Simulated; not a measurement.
# Gd4Na4O8, PBE: a self-consistent calculation at fixed positions

Program: an electronic-structure code (development build), plane waves with its own PAW datasets. The cell is a known structure type with other elements put in, then strained and with its atoms displaced. It was generated, and needn't be a real material.

## Input

Lengths are in Å, energies in eV and positions fractional. Keys for the starting density, mixing and convergence are left out.

```yaml
crystal:
  lattice:
    - [0.021771, 6.747491, 3.21412]
    - [4.988365, -0.014248, 3.380023]
    - [5.049239, 0.093391, -3.26037]
  atoms:
    - { symbol: Gd, position: [0.627545, 0.697986, 0.054223] }
    - { symbol: Gd, position: [0.378019, 0.303574, 0.940064] }
    - { symbol: Na, position: [0.134029, 0.431712, 0.304762] }
    - { symbol: Na, position: [0.873447, 0.561943, 0.68767] }
    - { symbol: Gd, position: [0.07127, 0.975623, 0.806701] }
    - { symbol: Gd, position: [0.901035, 0.035896, 0.194183] }
    - { symbol: O, position: [0.616718, 0.929581, 0.298881] }
    - { symbol: O, position: [0.631116, 0.427963, 0.85562] }
    - { symbol: O, position: [0.381175, 0.053292, 0.731878] }
    - { symbol: O, position: [0.374, 0.56344, 0.128601] }
    - { symbol: Na, position: [0.626158, 0.203567, 0.527329] }
    - { symbol: Na, position: [0.378324, 0.816613, 0.440255] }
    - { symbol: O, position: [0.114215, 0.171078, 0.054937] }
    - { symbol: O, position: [0.138706, 0.710735, 0.596063] }
    - { symbol: O, position: [0.885478, 0.807317, 0.952574] }
    - { symbol: O, position: [0.882649, 0.282505, 0.405465] }
kpoints:
  mp_grid: { grid: [3, 4, 4], shift: [0.5, 0.5, 0.5] }
magnetization:
  spin_polarized: false
scf:
  occupations: { method: fermi_dirac }
  lower_state_search: "off"
hamiltonian:
  pseudopotentials: { kind: paw }
  xc: pbe
basis:
  ecutwfc: 420
```

## Result

- Free energy: -47805.9809 eV per cell, -2987.8738 eV per atom (its zero depends on the PAW datasets)
- Energy extrapolated to zero smearing: -47804.4930 eV per cell
- Valence electrons: 156
- k-points at the start of the run: 24
- Spin: not polarised

Electrons near each atom are the smooth valence density's integral over a sphere (radii in Å: Gd 1.40, Na 1.40, O 0.95). The spheres may overlap, only waves up to 11 Å⁻¹ are summed, and the values aren't ionic charges.

| Atom | Electrons |
|---|---|
| Gd 1 | 15.97 |
| Gd 2 | 15.98 |
| Na 3 | 8.41 |
| Na 4 | 8.41 |
| Gd 5 | 16.14 |
| Gd 6 | 16.06 |
| O 7 | 5.62 |
| O 8 | 5.62 |
| O 9 | 5.62 |
| O 10 | 5.62 |
| Na 11 | 8.41 |
| Na 12 | 8.44 |
| O 13 | 5.70 |
| O 14 | 5.61 |
| O 15 | 5.72 |
| O 16 | 5.66 |

Long-wave Fourier components of the smooth valence density, as its integral over the cell times exp(-iG·r), in electrons:

| h k l | d, Å | Re | Im |
|---|---|---|---|
| 1 0 0 | 6.798 | 4.36 | 2.15 |
| 0 0 1 | 5.186 | 22.8 | -0.84 |
| 0 1 0 | 5.167 | 12.3 | -1.04 |
| 1 1 0 | 5.102 | 9.38 | 0.18 |
| 1 0 -1 | 5.060 | -16.1 | -1.16 |
| 0 1 1 | 5.019 | -0.58 | -0.64 |
| 1 1 1 | 4.068 | -2.01 | 1.46 |
| 1 -1 -1 | 4.008 | 6.90 | -2.18 |
| 1 0 1 | 3.567 | 4.00 | 1.15 |
| 1 -1 0 | 3.541 | 21.1 | 1.72 |
| 2 1 0 | 3.478 | 21.5 | 1.13 |
| 2 0 -1 | 3.446 | 3.40 | -1.12 |
| 2 0 0 | 3.399 | 11.8 | 2.03 |
| 1 1 -1 | 3.319 | -2.27 | 0.17 |

This state isn't known to be the ground state.
